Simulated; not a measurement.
# Li2O6B2, a composed functional: a self-consistent calculation at fixed positions

Program: an electronic-structure code (development build), plane waves with its own PAW datasets. The cell is a known structure type with other elements put in, at an estimated volume. It was generated, and needn't be a real material.

## Input

Lengths are in Å, energies in eV and positions fractional. Keys for the starting density, mixing and convergence are left out.

```yaml
crystal:
  lattice:
    - [5.490199, 0.0, 0.0]
    - [0.0, 4.407439, 0.0]
    - [-1.083866, 0.0, 3.431736]
  atoms:
    - { symbol: Li, position: [0.7755, 0.25, 0.6209] }
    - { symbol: Li, position: [0.2245, 0.75, 0.3791] }
    - { symbol: O, position: [0.376, 0.25, 0.311] }
    - { symbol: O, position: [0.624, 0.75, 0.689] }
    - { symbol: B, position: [0.215, 0.25, 0.999] }
    - { symbol: B, position: [0.785, 0.75, 0.001] }
    - { symbol: O, position: [0.179, 0.018, 0.845] }
    - { symbol: O, position: [0.821, 0.518, 0.155] }
    - { symbol: O, position: [0.821, 0.982, 0.155] }
    - { symbol: O, position: [0.179, 0.482, 0.845] }
kpoints:
  mp_grid: { grid: [4, 4, 5], shift: [0.5, 0.0, 0.0] }
magnetization:
  spin_polarized: false
scf:
  occupations: { method: fermi_dirac }
  lower_state_search: "off"
hamiltonian:
  pseudopotentials: { kind: paw }
  xc: { exchange: r2scan, correlation: pbesol }
basis:
  ecutwfc: 500
```

## Result

- Free energy: -4134.6773 eV per cell, -413.4677 eV per atom (its zero depends on the PAW datasets)
- Energy extrapolated to zero smearing: -4134.6208 eV per cell
- Valence electrons: 48
- k-points at the start of the run: 30
- Spin: not polarised

Electrons near each atom are the smooth valence density's integral over a sphere (radii in Å: Li 1.40, O 0.95, B 1.15). The spheres may overlap, only waves up to 11 Å⁻¹ are summed, and the values aren't ionic charges.

| Atom | Electrons |
|---|---|
| Li 1 | 3.05 |
| Li 2 | 3.05 |
| O 3 | 5.88 |
| O 4 | 5.88 |
| B 5 | 8.64 |
| B 6 | 8.64 |
| O 7 | 5.99 |
| O 8 | 5.99 |
| O 9 | 5.99 |
| O 10 | 5.99 |

Long-wave Fourier components of the smooth valence density, as its integral over the cell times exp(-iG·r), in electrons:

| h k l | d, Å | Re | Im |
|---|---|---|---|
| 1 0 0 | 5.235 | 3.34 | 0.00 |
| 0 0 1 | 3.432 | 7.38 | 0.00 |
| 1 0 -1 | 3.373 | 1.75 | 0.00 |
| 1 1 0 | 3.372 | -7.66 | 0.00 |
| 1 -1 0 | 3.372 | 7.66 | 0.00 |
| 0 1 1 | 2.708 | -3.79 | 0.00 |
| 0 1 -1 | 2.708 | 3.79 | 0.00 |
| 1 1 -1 | 2.679 | -9.89 | 0.00 |
| 1 -1 -1 | 2.679 | 9.89 | 0.00 |
| 2 0 0 | 2.618 | -15.3 | 0.00 |
| 1 0 1 | 2.541 | 10.7 | 0.00 |
| 2 0 -1 | 2.471 | -21.1 | 0.00 |
| 2 1 0 | 2.251 | 6.16 | 0.00 |
| 2 -1 0 | 2.251 | -6.16 | 0.00 |

This state isn't known to be the ground state.
